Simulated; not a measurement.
# Br6HfTe4, PBE: a self-consistent calculation at fixed positions

Program: an electronic-structure code (development build), plane waves with its own PAW datasets. The cell is disordered. It was generated, and needn't be a real material.

## Input

Lengths are in Å, energies in eV and positions fractional. Keys for the starting density, mixing and convergence are left out.

```yaml
crystal:
  lattice:
    - [8.44118, -0.439215, -0.891165]
    - [-0.176785, 5.940237, -0.895576]
    - [0.374385, 1.207879, 7.688921]
  atoms:
    - { symbol: Br, position: [0.921355, 0.795362, 0.849412] }
    - { symbol: Br, position: [0.876135, 0.676671, 0.252202] }
    - { symbol: Hf, position: [0.095399, 0.315185, 0.992335] }
    - { symbol: Br, position: [0.527889, 0.48549, 0.146549] }
    - { symbol: Br, position: [0.224781, 0.491112, 0.416549] }
    - { symbol: Br, position: [0.88182, 0.388041, 0.591227] }
    - { symbol: Br, position: [0.27394, 0.83704, 0.12074] }
    - { symbol: Te, position: [0.635263, 0.000318, 0.039411] }
    - { symbol: Te, position: [0.471328, 0.33127, 0.727391] }
    - { symbol: Te, position: [0.15662, 0.985394, 0.559338] }
    - { symbol: Te, position: [0.60943, 0.844886, 0.586684] }
kpoints:
  mp_grid: { grid: [2, 3, 3], shift: [0.0, 0.0, 0.5] }
magnetization:
  spin_polarized: false
scf:
  occupations: { method: fermi_dirac }
  lower_state_search: "off"
hamiltonian:
  pseudopotentials: { kind: paw }
  xc: pbe
basis:
  ecutwfc: 420
```

## Result

- Free energy: -60335.0396 eV per cell, -5485.0036 eV per atom (its zero depends on the PAW datasets)
- Energy extrapolated to zero smearing: -60334.8416 eV per cell
- Valence electrons: 132
- k-points at the start of the run: 10
- Spin: not polarised

Electrons near each atom are the smooth valence density's integral over a sphere (radii in Å: Br 1.40, Hf 1.40, Te 1.40). The spheres may overlap, only waves up to 11 Å⁻¹ are summed, and the values aren't ionic charges.

| Atom | Electrons |
|---|---|
| Br 1 | 5.90 |
| Br 2 | 5.91 |
| Hf 3 | 23.29 |
| Br 4 | 5.91 |
| Br 5 | 5.90 |
| Br 6 | 5.90 |
| Br 7 | 5.91 |
| Te 8 | 13.72 |
| Te 9 | 13.75 |
| Te 10 | 13.74 |
| Te 11 | 13.77 |

Long-wave Fourier components of the smooth valence density, as its integral over the cell times exp(-iG·r), in electrons:

| h k l | d, Å | Re | Im |
|---|---|---|---|
| 1 0 0 | 8.464 | 1.02 | -7.77 |
| 0 0 1 | 7.776 | 11.1 | 14.7 |
| 0 1 0 | 5.997 | 5.62 | -9.47 |
| 1 0 -1 | 5.917 | 9.31 | 6.29 |
| 1 0 1 | 5.553 | 7.66 | -5.84 |
| 1 -1 0 | 5.050 | 10.7 | 15.5 |
| 1 1 0 | 4.751 | -24.8 | -0.71 |
| 0 1 1 | 4.750 | 4.78 | -14.8 |
| 0 1 -1 | 4.748 | -16.6 | -24.0 |
| 1 -1 -1 | 4.311 | -11.6 | 11.5 |
| 2 0 0 | 4.232 | 13.2 | -37.7 |
| 1 -1 1 | 4.162 | 0.94 | 32.1 |
| 1 1 -1 | 4.119 | -13.4 | 8.21 |
| 1 1 1 | 3.992 | -19.0 | 6.84 |

This state isn't known to be the ground state.
